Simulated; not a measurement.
# Sn2K4Br11, r2SCAN: a self-consistent calculation at fixed positions

Program: an electronic-structure code (development build), plane waves with its own PAW datasets. The cell is a crystal's, with a point defect. It was generated, and needn't be a real material.

## Input

Lengths are in Å, energies in eV and positions fractional. Keys for the starting density, mixing and convergence are left out.

```yaml
crystal:
  lattice:
    - [-5.360468, 0.167421, 5.258059]
    - [5.220084, -0.046607, 5.117675]
    - [-0.214028, 10.738328, 0.120815]
  atoms:
    - { symbol: Sn, position: [0.013843, 0.967751, 0.9949] }
    - { symbol: Sn, position: [0.504344, 0.513319, 0.518701] }
    - { symbol: K, position: [0.007396, 0.493216, 0.258621] }
    - { symbol: K, position: [0.558198, 0.993578, 0.742973] }
    - { symbol: K, position: [0.046813, 0.48884, 0.737696] }
    - { symbol: K, position: [0.499225, 0.005146, 0.219589] }
    - { symbol: Br, position: [0.302389, 0.785522, 0.480773] }
    - { symbol: Br, position: [0.747071, 0.27044, 0.002234] }
    - { symbol: Br, position: [0.99229, 0.011276, 0.208715] }
    - { symbol: Br, position: [0.515618, 0.483182, 0.719399] }
    - { symbol: Br, position: [0.239325, 0.743173, 0.005977] }
    - { symbol: Br, position: [0.72369, 0.239404, 0.509004] }
    - { symbol: Br, position: [0.024896, 0.968273, 0.740667] }
    - { symbol: Br, position: [0.479272, 0.506844, 0.264165] }
    - { symbol: Br, position: [0.229982, 0.224088, 0.996837] }
    - { symbol: Br, position: [0.207566, 0.234289, 0.510006] }
    - { symbol: Br, position: [0.746703, 0.795962, 0.014841] }
kpoints:
  mp_grid: { grid: [3, 3, 2], shift: [0.0, 0.5, 0.5] }
magnetization:
  spin_polarized: false
scf:
  occupations: { method: gaussian, width: 0.0549 }
  lower_state_search: "off"
hamiltonian:
  pseudopotentials: { kind: paw }
  xc: r2scan
basis:
  ecutwfc: 500
```

## Result

- Free energy: -48986.7788 eV per cell, -2881.5752 eV per atom (its zero depends on the PAW datasets)
- Energy extrapolated to zero smearing: -48986.7718 eV per cell
- Valence electrons: 141
- k-points at the start of the run: 9
- Spin: not polarised

Electrons near each atom are the smooth valence density's integral over a sphere (radii in Å: Sn 1.40, K 1.40, Br 1.40). The spheres may overlap, only waves up to 11 Å⁻¹ are summed, and the values aren't ionic charges.

| Atom | Electrons |
|---|---|
| Sn 1 | 12.56 |
| Sn 2 | 12.42 |
| K 3 | 7.77 |
| K 4 | 7.78 |
| K 5 | 7.78 |
| K 6 | 7.79 |
| Br 7 | 6.12 |
| Br 8 | 6.08 |
| Br 9 | 6.30 |
| Br 10 | 6.38 |
| Br 11 | 6.21 |
| Br 12 | 6.13 |
| Br 13 | 6.08 |
| Br 14 | 6.09 |
| Br 15 | 6.18 |
| Br 16 | 6.07 |
| Br 17 | 6.24 |

Long-wave Fourier components of the smooth valence density, as its integral over the cell times exp(-iG·r), in electrons:

| h k l | d, Å | Re | Im |
|---|---|---|---|
| 0 0 1 | 10.730 | 6.25 | 1.28 |
| 1 0 0 | 7.502 | -0.35 | -7.08 |
| 0 1 0 | 7.309 | 3.76 | -3.58 |
| 1 0 1 | 6.280 | 25.3 | 4.09 |
| 0 1 -1 | 6.074 | 26.3 | 7.67 |
| 1 0 -1 | 6.025 | 27.2 | 4.60 |
| 0 1 1 | 6.007 | 28.0 | 6.21 |
| 0 0 2 | 5.365 | 11.6 | -11.2 |
| 1 -1 0 | 5.286 | 9.85 | 3.20 |
| 1 1 0 | 5.186 | 20.9 | 1.09 |
| 1 -1 1 | 4.818 | 3.41 | -1.52 |
| 1 1 1 | 4.710 | -7.87 | 6.86 |
| 1 -1 -1 | 4.669 | 4.05 | -6.80 |
| 1 1 -1 | 4.629 | -1.10 | 3.63 |

This state isn't known to be the ground state.
